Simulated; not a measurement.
# CdBa2, a composed functional: a self-consistent calculation at fixed positions

Program: an electronic-structure code (development build), plane waves with its own PAW datasets. The cell is strained, with displaced atoms. It was generated, and needn't be a real material.

## Input

Lengths are in Å, energies in eV and positions fractional. Keys for the starting density, mixing and convergence are left out.

```yaml
crystal:
  lattice:
    - [-0.010847, 4.16595, -0.004153]
    - [4.158164, -0.010847, 0.005812]
    - [2.063318, 2.084939, -7.435573]
  atoms:
    - { symbol: Cd, position: [0.993327, 0.991533, 0.00112] }
    - { symbol: Ba, position: [0.363508, 0.358736, 0.268075] }
    - { symbol: Ba, position: [0.634737, 0.62364, 0.737734] }
kpoints:
  mp_grid: { grid: [3, 3, 2], shift: [0, 0, 0] }
magnetization:
  spin_polarized: false
scf:
  occupations: { method: fermi_dirac }
hamiltonian:
  pseudopotentials: { kind: paw }
  xc:
    exchange: pbe
    correlation: pbe
    exx: { coeff: 0.497, omega: 0.134 }
basis:
  ecutwfc: 420
```

## Result

The hybrid ran on the mesh above. Its free energy and density were then corrected to a 5×5×3 mesh, by adding the change that a PBE run showed between the two meshes.

- Free energy: -20180.5260 eV per cell, -6726.8420 eV per atom (its zero depends on the PAW datasets)
- Valence electrons: 40
- k-points at the start of the run: 10
- Spin: not polarised

Electrons near each atom are the smooth valence density's integral over a sphere (radii in Å: Cd 1.40, Ba 1.40). The spheres may overlap, only waves up to 11 Å⁻¹ are summed, and the values aren't ionic charges.

| Atom | Electrons |
|---|---|
| Cd 1 | 18.74 |
| Ba 2 | 7.35 |
| Ba 3 | 7.35 |

Long-wave Fourier components of the smooth valence density, as its integral over the cell times exp(-iG·r), in electrons:

| h k l | d, Å | Re | Im |
|---|---|---|---|
| 0 0 1 | 7.436 | 17.1 | -0.10 |
| 1 0 1 | 4.014 | 8.80 | 0.64 |
| 1 0 0 | 4.009 | 9.05 | 0.63 |
| 0 1 0 | 4.007 | 8.96 | 0.46 |
| 0 1 1 | 4.002 | 8.96 | 0.47 |
| 0 0 2 | 3.718 | 6.14 | 0.12 |
| 1 0 2 | 3.192 | 19.9 | 0.21 |
| 0 1 -1 | 3.190 | 19.9 | 1.28 |
| 1 0 -1 | 3.186 | 20.0 | 0.83 |
| 0 1 2 | 3.182 | 19.9 | 0.66 |
| 1 -1 0 | 2.951 | 20.0 | -0.48 |
| 1 1 1 | 2.935 | 19.8 | 1.45 |
| 1 -1 1 | 2.746 | 12.0 | -0.19 |
| 1 -1 -1 | 2.740 | 11.7 | -0.03 |

This state isn't known to be the ground state.
